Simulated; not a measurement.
# Ba4Mg8, PBE: a self-consistent calculation at fixed positions

Program: an electronic-structure code (development build), plane waves with its own PAW datasets. The cell is strained, with displaced atoms. It was generated, and needn't be a real material.

## Input

Lengths are in Å, energies in eV and positions fractional. Keys for the starting density, mixing and convergence are left out.

```yaml
crystal:
  lattice:
    - [6.477101, 0.055731, 0.007914]
    - [-3.190286, 5.629895, -0.081523]
    - [0.012577, -0.142333, 10.430817]
  atoms:
    - { symbol: Ba, position: [0.69341, 0.36083, 0.066498] }
    - { symbol: Ba, position: [0.339803, 0.638908, 0.56432] }
    - { symbol: Ba, position: [0.673685, 0.331967, 0.451044] }
    - { symbol: Ba, position: [0.360009, 0.656698, 0.9444] }
    - { symbol: Mg, position: [0.152911, 0.317789, 0.251048] }
    - { symbol: Mg, position: [0.882271, 0.193061, 0.740087] }
    - { symbol: Mg, position: [0.666978, 0.829948, 0.240419] }
    - { symbol: Mg, position: [0.822428, 0.661683, 0.741451] }
    - { symbol: Mg, position: [0.144075, 0.83423, 0.234641] }
    - { symbol: Mg, position: [0.328599, 0.170971, 0.722411] }
    - { symbol: Mg, position: [0.033657, 0.032415, 0.003701] }
    - { symbol: Mg, position: [0.015904, 0.991844, 0.522384] }
kpoints:
  mp_grid: { grid: [3, 3, 2], shift: [0.5, 0.5, 0.0] }
magnetization:
  spin_polarized: false
scf:
  occupations: { method: fermi_dirac }
  lower_state_search: "off"
hamiltonian:
  pseudopotentials: { kind: paw }
  xc: pbe
basis:
  ecutwfc: 420
```

## Result

- Free energy: -39188.8649 eV per cell, -3265.7387 eV per atom (its zero depends on the PAW datasets)
- Energy extrapolated to zero smearing: -39188.6831 eV per cell
- Valence electrons: 120
- k-points at the start of the run: 10
- Spin: not polarised

Electrons near each atom are the smooth valence density's integral over a sphere (radii in Å: Ba 1.40, Mg 1.40). The spheres may overlap, only waves up to 11 Å⁻¹ are summed, and the values aren't ionic charges.

| Atom | Electrons |
|---|---|
| Ba 1 | 7.39 |
| Ba 2 | 7.41 |
| Ba 3 | 7.39 |
| Ba 4 | 7.39 |
| Mg 5 | 8.85 |
| Mg 6 | 8.88 |
| Mg 7 | 8.85 |
| Mg 8 | 8.87 |
| Mg 9 | 8.85 |
| Mg 10 | 8.92 |
| Mg 11 | 8.86 |
| Mg 12 | 8.92 |

Long-wave Fourier components of the smooth valence density, as its integral over the cell times exp(-iG·r), in electrons:

| h k l | d, Å | Re | Im |
|---|---|---|---|
| 0 0 1 | 10.428 | -1.42 | 1.26 |
| 1 0 0 | 5.662 | 15.9 | -1.69 |
| 0 1 0 | 5.655 | 8.78 | -2.85 |
| 1 -1 0 | 5.579 | 18.2 | 0.28 |
| 0 0 2 | 5.214 | -14.6 | -12.1 |
| 0 1 -1 | 5.029 | -7.96 | 3.40 |
| 1 0 -1 | 5.000 | 4.59 | -0.38 |
| 1 0 1 | 4.953 | -3.90 | 0.05 |
| 1 -1 1 | 4.952 | 4.58 | 4.41 |
| 0 1 1 | 4.915 | 7.35 | 0.20 |
| 1 -1 -1 | 4.887 | -5.18 | -0.10 |
| 0 1 -2 | 3.887 | 0.86 | 2.84 |
| 1 0 -2 | 3.857 | -1.87 | 1.35 |
| 1 -1 2 | 3.840 | -4.63 | -4.84 |

This state isn't known to be the ground state.
